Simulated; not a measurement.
# La2O2Lu2, HSE06: a self-consistent calculation at fixed positions

Program: an electronic-structure code (development build), plane waves with its own PAW datasets. The cell is a known structure type with other elements put in, at an estimated volume. It was generated, and needn't be a real material.

## Input

Lengths are in Å, energies in eV and positions fractional. Keys for the starting density, mixing and convergence are left out.

```yaml
crystal:
  lattice:
    - [3.969746, 0.0, 0.0]
    - [0.0, 3.969746, 0.0]
    - [0.0, 0.0, 7.047855]
  atoms:
    - { symbol: La, position: [0.0, 0.5, 0.164] }
    - { symbol: La, position: [0.5, 0.0, 0.836] }
    - { symbol: O, position: [0.0, 0.0, 0.0] }
    - { symbol: O, position: [0.5, 0.5, 0.0] }
    - { symbol: Lu, position: [0.0, 0.5, 0.635] }
    - { symbol: Lu, position: [0.5, 0.0, 0.365] }
kpoints:
  mp_grid: { grid: [3, 3, 2], shift: [0, 0, 0] }
magnetization:
  spin_polarized: false
scf:
  occupations: { method: fermi_dirac }
hamiltonian:
  pseudopotentials: { kind: paw }
  xc: hse06
basis:
  ecutwfc: 420
```

## Result

The hybrid ran on the mesh above. Its free energy and density were then corrected to a 5×5×3 mesh, by adding the change that a PBE run showed between the two meshes.

- Free energy: -43108.2353 eV per cell, -7184.7059 eV per atom (its zero depends on the PAW datasets)
- Valence electrons: 84
- k-points at the start of the run: 6
- Spin: not polarised

Electrons near each atom are the smooth valence density's integral over a sphere (radii in Å: La 1.40, O 0.95, Lu 1.40). The spheres may overlap, only waves up to 11 Å⁻¹ are summed, and the values aren't ionic charges.

| Atom | Electrons |
|---|---|
| La 1 | 8.61 |
| La 2 | 8.61 |
| O 3 | 5.79 |
| O 4 | 5.79 |
| Lu 5 | 23.01 |
| Lu 6 | 23.01 |

Long-wave Fourier components of the smooth valence density, as its integral over the cell times exp(-iG·r), in electrons:

| h k l | d, Å | Re | Im |
|---|---|---|---|
| 0 0 1 | 7.048 | -9.94 | 0.00 |
| 0 0 2 | 3.524 | 0.75 | 0.00 |
| 0 1 1 | 3.459 | 0.00 | -19.1 |
| 0 1 -1 | 3.459 | 0.00 | 19.1 |
| 1 0 1 | 3.459 | 0.00 | 19.1 |
| 1 0 -1 | 3.459 | 0.00 | -19.1 |
| 1 1 0 | 2.807 | -31.4 | 0.00 |
| 1 -1 0 | 2.807 | -31.4 | 0.00 |
| 0 1 2 | 2.635 | 0.00 | 36.9 |
| 0 1 -2 | 2.635 | 0.00 | -36.9 |
| 1 0 2 | 2.635 | 0.00 | -36.9 |
| 1 0 -2 | 2.635 | 0.00 | 36.9 |
| 1 1 1 | 2.608 | 25.6 | 0.00 |
| 1 1 -1 | 2.608 | 25.6 | 0.00 |

This state isn't known to be the ground state.
